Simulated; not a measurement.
# Pr2Ti2S2O5, a composed functional: a self-consistent calculation at fixed positions

Program: an electronic-structure code (development build), plane waves with its own PAW datasets. The cell matches entry 7110442 of the Crystallography Open Database, at 1.036 times its volume per atom.

## Input

Lengths are in Å, energies in eV and positions fractional. Keys for the starting density, mixing and convergence are left out.

```yaml
crystal:
  lattice:
    - [-1.95839947, 1.95839947, 11.65427287]
    - [1.95839947, -1.95839947, 11.65427287]
    - [1.95839947, 1.95839947, -11.65427287]
  atoms:
    - { symbol: Pr, position: [0.33434, 0.33434, 0.0] }
    - { symbol: Pr, position: [0.66566, 0.66566, 0.0] }
    - { symbol: Ti, position: [0.07796, 0.07796, 0.0] }
    - { symbol: Ti, position: [0.92204, 0.92204, 0.0] }
    - { symbol: S, position: [0.20301, 0.20301, 0.0] }
    - { symbol: S, position: [0.79699, 0.79699, 0.0] }
    - { symbol: O, position: [0.5967, 0.0967, 0.5] }
    - { symbol: O, position: [0.0967, 0.5967, 0.5] }
    - { symbol: O, position: [0.4033, 0.9033, 0.5] }
    - { symbol: O, position: [0.9033, 0.4033, 0.5] }
    - { symbol: O, position: [0.0, 0.0, 0.0] }
kpoints:
  mp_grid: { grid: [5, 5, 6], shift: [0.5, 0.5, 0.5] }
magnetization:
  spin_polarized: false
scf:
  occupations: { method: fermi_dirac }
  lower_state_search: "off"
hamiltonian:
  pseudopotentials: { kind: paw }
  xc: { exchange: rpbe, correlation: pbe }
basis:
  ecutwfc: 420
```

## Result

- Free energy: -23571.9869 eV per cell, -2142.9079 eV per atom (its zero depends on the PAW datasets)
- Energy extrapolated to zero smearing: -23571.5006 eV per cell
- Valence electrons: 92
- k-points at the start of the run: 45
- Spin: not polarised

Electrons near each atom are the smooth valence density's integral over a sphere (radii in Å: Pr 1.40, Ti 1.40, S 1.32, O 0.95). The spheres may overlap, only waves up to 11 Å⁻¹ are summed, and the values aren't ionic charges.

| Atom | Electrons |
|---|---|
| Pr 1 | 10.38 |
| Pr 2 | 10.38 |
| Ti 3 | 11.67 |
| Ti 4 | 11.67 |
| S 5 | 5.41 |
| S 6 | 5.41 |
| O 7 | 5.70 |
| O 8 | 5.70 |
| O 9 | 5.70 |
| O 10 | 5.70 |
| O 11 | 5.74 |

Long-wave Fourier components of the smooth valence density, as its integral over the cell times exp(-iG·r), in electrons:

| h k l | d, Å | Re | Im |
|---|---|---|---|
| 1 1 -1 | 11.654 | 5.56 | 0.00 |
| 2 2 -2 | 5.827 | -25.7 | 0.00 |
| 3 3 -3 | 3.885 | -12.7 | 0.00 |
| 0 1 0 | 3.863 | 14.6 | 0.00 |
| 0 1 -1 | 3.863 | 14.6 | 0.00 |
| 1 0 0 | 3.863 | 14.6 | 0.00 |
| 1 0 -1 | 3.863 | 14.6 | 0.00 |
| 1 2 -2 | 3.498 | 14.8 | 0.00 |
| 1 2 -1 | 3.498 | 14.8 | 0.00 |
| 2 1 -2 | 3.498 | 14.8 | 0.00 |
| 2 1 -1 | 3.498 | 14.8 | 0.00 |
| 2 3 -3 | 2.999 | -6.45 | 0.00 |
| 2 3 -2 | 2.999 | -6.45 | 0.00 |
| 3 2 -3 | 2.999 | -6.45 | 0.00 |

This state isn't known to be the ground state.
